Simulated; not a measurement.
# Br4Cu4S4Hg4, r2SCAN: a self-consistent calculation at fixed positions

Program: an electronic-structure code (development build), plane waves with its own PAW datasets. The cell is a known structure type with other elements put in, then strained and with its atoms displaced. It was generated, and needn't be a real material.

## Input

Lengths are in Å, energies in eV and positions fractional. Keys for the starting density, mixing and convergence are left out.

```yaml
crystal:
  lattice:
    - [10.106982, -0.041016, -0.001994]
    - [-0.017338, 4.288816, -0.054688]
    - [-0.001809, -0.117391, 9.185752]
  atoms:
    - { symbol: Br, position: [0.25063, 0.019927, 0.489846] }
    - { symbol: Br, position: [0.749242, 0.004496, 0.542344] }
    - { symbol: Cu, position: [0.097681, 0.00881, 0.204955] }
    - { symbol: Cu, position: [0.40259, 0.976473, 0.224165] }
    - { symbol: Cu, position: [0.595823, 0.995229, 0.802262] }
    - { symbol: Cu, position: [0.904334, 0.024132, 0.784301] }
    - { symbol: Br, position: [0.236024, 0.014349, 0.014794] }
    - { symbol: Br, position: [0.755391, 0.997151, 0.991113] }
    - { symbol: S, position: [0.012955, 0.513112, 0.767242] }
    - { symbol: S, position: [0.50162, 0.507813, 0.756834] }
    - { symbol: S, position: [0.513023, 0.539048, 0.242228] }
    - { symbol: S, position: [0.990441, 0.520319, 0.229306] }
    - { symbol: Hg, position: [0.238724, 0.512086, 0.768411] }
    - { symbol: Hg, position: [0.754154, 0.495833, 0.223555] }
    - { symbol: Hg, position: [0.006946, 0.506895, 0.500361] }
    - { symbol: Hg, position: [0.492257, 0.501355, 0.502846] }
kpoints:
  mp_grid: { grid: [2, 4, 2], shift: [0.0, 0.5, 0.0] }
magnetization:
  spin_polarized: false
scf:
  occupations: { method: fermi_dirac }
  lower_state_search: "off"
hamiltonian:
  pseudopotentials: { kind: paw }
  xc: r2scan
basis:
  ecutwfc: 500
```

## Result

- Free energy: -96635.7885 eV per cell, -6039.7368 eV per atom (its zero depends on the PAW datasets)
- Energy extrapolated to zero smearing: -96635.7875 eV per cell
- Valence electrons: 208
- k-points at the start of the run: 8
- Spin: not polarised

Electrons near each atom are the smooth valence density's integral over a sphere (radii in Å: Br 1.40, Cu 1.40, S 1.32, Hg 1.40). The spheres may overlap, only waves up to 11 Å⁻¹ are summed, and the values aren't ionic charges.

| Atom | Electrons |
|---|---|
| Br 1 | 6.06 |
| Br 2 | 6.06 |
| Cu 3 | 18.50 |
| Cu 4 | 18.35 |
| Cu 5 | 18.44 |
| Cu 6 | 18.38 |
| Br 7 | 6.21 |
| Br 8 | 6.17 |
| S 9 | 5.45 |
| S 10 | 5.37 |
| S 11 | 5.40 |
| S 12 | 5.36 |
| Hg 13 | 18.58 |
| Hg 14 | 18.57 |
| Hg 15 | 18.51 |
| Hg 16 | 18.62 |

Long-wave Fourier components of the smooth valence density, as its integral over the cell times exp(-iG·r), in electrons:

| h k l | d, Å | Re | Im |
|---|---|---|---|
| 1 0 0 | 10.107 | 2.54 | -1.62 |
| 0 0 1 | 9.184 | -12.4 | 1.15 |
| 1 0 -1 | 6.799 | 7.53 | 2.33 |
| 1 0 1 | 6.795 | -3.84 | 4.95 |
| 2 0 0 | 5.053 | 21.1 | -2.92 |
| 0 0 2 | 4.592 | -55.1 | -1.76 |
| 2 0 -1 | 4.428 | -32.2 | -4.48 |
| 2 0 1 | 4.426 | -25.3 | -4.19 |
| 0 1 0 | 4.288 | 5.70 | 2.11 |
| 1 0 -2 | 4.181 | 6.57 | 4.37 |
| 1 0 2 | 4.180 | -8.34 | -5.76 |
| 1 -1 0 | 3.959 | -3.61 | 5.71 |
| 1 1 0 | 3.936 | 1.54 | -4.00 |
| 0 1 -1 | 3.924 | 37.4 | -0.30 |

This state isn't known to be the ground state.
